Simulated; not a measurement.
# Ba6Sn2O2, revPBE: a self-consistent calculation at fixed positions

Program: an electronic-structure code (development build), plane waves with its own PAW datasets. The cell is strained, with displaced atoms. It was generated, and needn't be a real material. It carries a charge of -1 e.

## Input

Lengths are in Å, energies in eV and positions fractional. Keys for the starting density, mixing and convergence are left out.

```yaml
crystal:
  lattice:
    - [-0.013315, 7.59538, 0.083904]
    - [7.710306, -0.013315, -0.014124]
    - [3.858484, 3.731701, -5.306693]
  atoms:
    - { symbol: Ba, position: [0.253758, 0.246824, 0.47405] }
    - { symbol: Ba, position: [0.790203, 0.787465, 0.459567] }
    - { symbol: Ba, position: [0.244909, 0.271247, 0.013361] }
    - { symbol: Ba, position: [0.212129, 0.71245, 0.063099] }
    - { symbol: Ba, position: [0.725613, 0.758684, 0.010368] }
    - { symbol: Ba, position: [0.767159, 0.257015, 0.966386] }
    - { symbol: Sn, position: [0.255411, 0.760694, 0.497432] }
    - { symbol: Sn, position: [0.742336, 0.254258, 0.51389] }
    - { symbol: O, position: [0.999022, 0.995998, 0.994674] }
    - { symbol: O, position: [0.527987, 0.5226, 0.957235] }
kpoints:
  mp_grid: { grid: [3, 3, 4], shift: [0.5, 0.5, 0.5] }
magnetization:
  spin_polarized: false
scf:
  occupations: { method: fermi_dirac, width: 0.0555 }
  lower_state_search: "off"
hamiltonian:
  pseudopotentials: { kind: paw }
  xc: revpbe
total_charge: -1
basis:
  ecutwfc: 420
```

## Result

- Free energy: -48934.4363 eV per cell, -4893.4436 eV per atom (its zero depends on the PAW datasets)
- Energy extrapolated to zero smearing: -48934.4136 eV per cell
- Valence electrons: 101
- k-points at the start of the run: 18
- Spin: not polarised

Electrons near each atom are the smooth valence density's integral over a sphere (radii in Å: Ba 1.40, Sn 1.40, O 0.95). The spheres may overlap, only waves up to 11 Å⁻¹ are summed, and the values aren't ionic charges.

| Atom | Electrons |
|---|---|
| Ba 1 | 7.46 |
| Ba 2 | 7.49 |
| Ba 3 | 7.47 |
| Ba 4 | 7.46 |
| Ba 5 | 7.46 |
| Ba 6 | 7.46 |
| Sn 7 | 12.26 |
| Sn 8 | 12.27 |
| O 9 | 5.63 |
| O 10 | 5.62 |

Long-wave Fourier components of the smooth valence density, as the integral over the cell of the density times exp(-iG·r), in electrons:

| h k l | d, Å | Re | Im |
|---|---|---|---|
| 0 1 1 | 6.263 | 1.30 | -0.46 |
| 1 0 0 | 6.255 | 2.45 | 0.90 |
| 0 1 0 | 6.241 | -0.22 | 0.61 |
| 1 0 1 | 6.125 | -4.25 | -0.35 |
| 1 -1 0 | 5.420 | 1.15 | 0.97 |
| 1 1 1 | 5.401 | 1.21 | 3.35 |
| 0 0 1 | 5.341 | 0.71 | -2.51 |
| 0 2 1 | 3.855 | 20.3 | -0.69 |
| 1 -1 -1 | 3.839 | 20.4 | 4.24 |
| 1 1 0 | 3.823 | 19.9 | 1.58 |
| 2 0 1 | 3.797 | 20.1 | -2.66 |
| 1 1 2 | 3.773 | 19.8 | -0.94 |
| 1 -1 1 | 3.770 | 20.5 | 2.12 |
| 1 -2 -1 | 3.289 | -3.37 | 0.35 |

This state isn't known to be the ground state.
